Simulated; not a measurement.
# YEr, PBE with spin-orbit coupling: a self-consistent calculation at fixed positions

Program: an electronic-structure code (development build), plane waves with its own PAW datasets. The cell is a known structure type with other elements put in, then strained and with its atoms displaced. It was generated, and needn't be a real material.

## Input

Lengths are in Å, energies in eV and positions fractional. Keys for the starting density, mixing and convergence are left out.

```yaml
crystal:
  lattice:
    - [1.637141, 3.004287, 0.05749]
    - [-1.77215, 3.082235, 0.054726]
    - [0.004588, 0.107535, 5.782176]
  atoms:
    - { symbol: "Y", position: [0.997708, 0.039449, 0.015561] }
    - { symbol: Er, position: [0.302642, 0.341787, 0.505697], spin: 3, spin_axis: [0.00079, 0.01859, 0.99983] }
kpoints:
  mp_grid: { grid: [6, 6, 3], shift: [0.5, 0.0, 0.5] }
magnetization:
  noncollinear: true
  spin_orbit: true
scf:
  occupations: { method: fermi_dirac }
hamiltonian:
  pseudopotentials: { kind: paw_fr }
  xc: pbe
basis:
  ecutwfc: 420
```

## Result

- Free energy: -15950.7411 eV per cell, -7975.3705 eV per atom (its zero depends on the PAW datasets)
- Energy extrapolated to zero smearing: -15950.6444 eV per cell
- Valence electrons: 33
- k-points at the start of the run: 108
- Spin: spinor wavefunctions
- Total spin moment of the cell: about (1.5, -0.9, 0.9) μB

Electrons near each atom are the smooth valence density's integral over a sphere (radii in Å: Y 1.40, Er 1.40). The spheres may overlap, only waves up to 11 Å⁻¹ are summed, and the values aren't ionic charges. The spin moments are the program's own, under a smooth weight round each atom that overlaps its neighbours', so an atom can show some of a neighbour's spin and they needn't add up to the total.

| Atom | Electrons | Spin moment (x, y, z), μB |
|---|---|---|
| Y 1 | 8.93 | -0.05, 0.03, -0.04 |
| Er 2 | 19.96 | 1.59, -0.92, 1.00 |

Long-wave Fourier components of the smooth valence density, as its integral over the cell times exp(-iG·r), in electrons:

| h k l | d, Å | Re | Im |
|---|---|---|---|
| 0 0 1 | 5.779 | -10.5 | -0.17 |
| 1 1 0 | 3.039 | -3.86 | 10.2 |
| 0 1 0 | 3.031 | -2.86 | -13.4 |
| 1 0 0 | 2.916 | 0.40 | -13.3 |
| 0 0 2 | 2.890 | 18.9 | -1.97 |
| 1 1 1 | 2.732 | 12.4 | -12.5 |
| 0 1 1 | 2.702 | 12.0 | 9.45 |
| 0 1 -1 | 2.667 | 11.3 | 10.8 |
| 1 1 -1 | 2.650 | 13.0 | -10.8 |
| 1 0 1 | 2.625 | 9.13 | 11.9 |
| 1 0 -1 | 2.583 | 8.10 | 12.9 |
| 1 1 2 | 2.134 | -3.14 | 7.83 |
| 0 1 2 | 2.108 | -3.67 | -10.1 |
| 0 1 -2 | 2.075 | -2.04 | -9.59 |

This state isn't known to be the ground state. An open f shell has many self-consistent states, and a run often ends in a higher one.
